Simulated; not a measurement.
# O8W2Co2, PBE +U: a self-consistent calculation at fixed positions

Program: an electronic-structure code (development build), plane waves with its own PAW datasets. The cell matches entry 8103677 of the Crystallography Open Database, at 0.981 times its volume per atom.

## Input

Lengths are in Å, energies in eV and positions fractional. Keys for the starting density, mixing and convergence are left out.

```yaml
crystal:
  lattice:
    - [4.64021129, 0.0, 0.0]
    - [0.0, 5.65126423, 0.0]
    - [0.0, 0.0, 4.92012639]
  atoms:
    - { symbol: O, position: [0.254, 0.3757, 0.3939] }
    - { symbol: O, position: [0.746, 0.3757, 0.1061] }
    - { symbol: O, position: [0.746, 0.6243, 0.6061] }
    - { symbol: O, position: [0.254, 0.6243, 0.8939] }
    - { symbol: W, position: [0.0, 0.1773, 0.25], spin: 1.0 }
    - { symbol: W, position: [0.0, 0.8227, 0.75], spin: -1.0 }
    - { symbol: O, position: [0.2176, 0.108, 0.9321] }
    - { symbol: O, position: [0.7824, 0.108, 0.5679] }
    - { symbol: O, position: [0.7824, 0.892, 0.0679] }
    - { symbol: O, position: [0.2176, 0.892, 0.4321] }
    - { symbol: Co, position: [0.5, 0.6712, 0.25], spin: 3.0 }
    - { symbol: Co, position: [0.5, 0.3288, 0.75], spin: -3.0 }
kpoints:
  mp_grid: { grid: [4, 3, 4], shift: [0.0, 0.0, 0.0] }
magnetization:
  spin_polarized: true
scf:
  occupations: { method: fermi_dirac }
hamiltonian:
  pseudopotentials: { kind: paw }
  xc: pbe
  hubbard:
    projectors: atomic
    sites:
      - { species: Co, l: d, u_eff: 3.75 }
      - { species: W, l: d, u_eff: 2.57 }
      - { species: O, l: p, u_eff: 2.73 }
basis:
  ecutwfc: 420
```

## Result

- Free energy: -35548.1602 eV per cell, -2962.3467 eV per atom (its zero depends on the PAW datasets)
- Energy extrapolated to zero smearing: -35548.1602 eV per cell
- Valence electrons: 110
- k-points at the start of the run: 26 (the crystal's symmetry wasn't imposed)
- Spin: collinear
- Total spin moment of the cell: about 0.0 μB

Electrons near each atom are the smooth valence density's integral over a sphere (radii in Å: O 0.95, W 1.40, Co 1.39). The spheres may overlap, only waves up to 11 Å⁻¹ are summed, and the values aren't ionic charges. The spin moments are the program's own, from other spheres that don't overlap.

| Atom | Electrons | Spin moment, μB |
|---|---|---|
| O 1 | 5.85 | 0.00 |
| O 2 | 5.85 | 0.00 |
| O 3 | 5.85 | 0.00 |
| O 4 | 5.85 | 0.00 |
| W 5 | 13.74 | -0.01 |
| W 6 | 13.74 | 0.01 |
| O 7 | 5.85 | -0.02 |
| O 8 | 5.85 | -0.02 |
| O 9 | 5.85 | 0.02 |
| O 10 | 5.85 | 0.02 |
| Co 11 | 16.39 | 2.57 |
| Co 12 | 16.39 | -2.57 |

Long-wave Fourier components of the smooth valence density, as its integral over the cell times exp(-iG·r), in electrons:

| h k l | d, Å | Re | Im |
|---|---|---|---|
| 0 1 0 | 5.651 | -3.11 | 0.00 |
| 1 0 0 | 4.640 | -5.15 | 0.00 |
| 0 1 1 | 3.711 | 4.87 | 0.00 |
| 0 1 -1 | 3.711 | -4.80 | 0.00 |
| 1 1 0 | 3.586 | 23.5 | 0.00 |
| 1 -1 0 | 3.586 | 23.4 | 0.00 |
| 1 1 1 | 2.898 | -32.7 | 0.00 |
| 1 1 -1 | 2.898 | 32.4 | 0.00 |
| 1 -1 1 | 2.898 | 32.6 | 0.00 |
| 1 -1 -1 | 2.898 | -32.4 | 0.00 |
| 0 2 0 | 2.826 | -17.6 | 0.00 |
| 0 0 2 | 2.460 | -19.5 | 0.00 |
| 0 2 1 | 2.450 | -11.6 | 0.00 |
| 0 2 -1 | 2.450 | 11.5 | 0.00 |

This state isn't known to be the ground state.
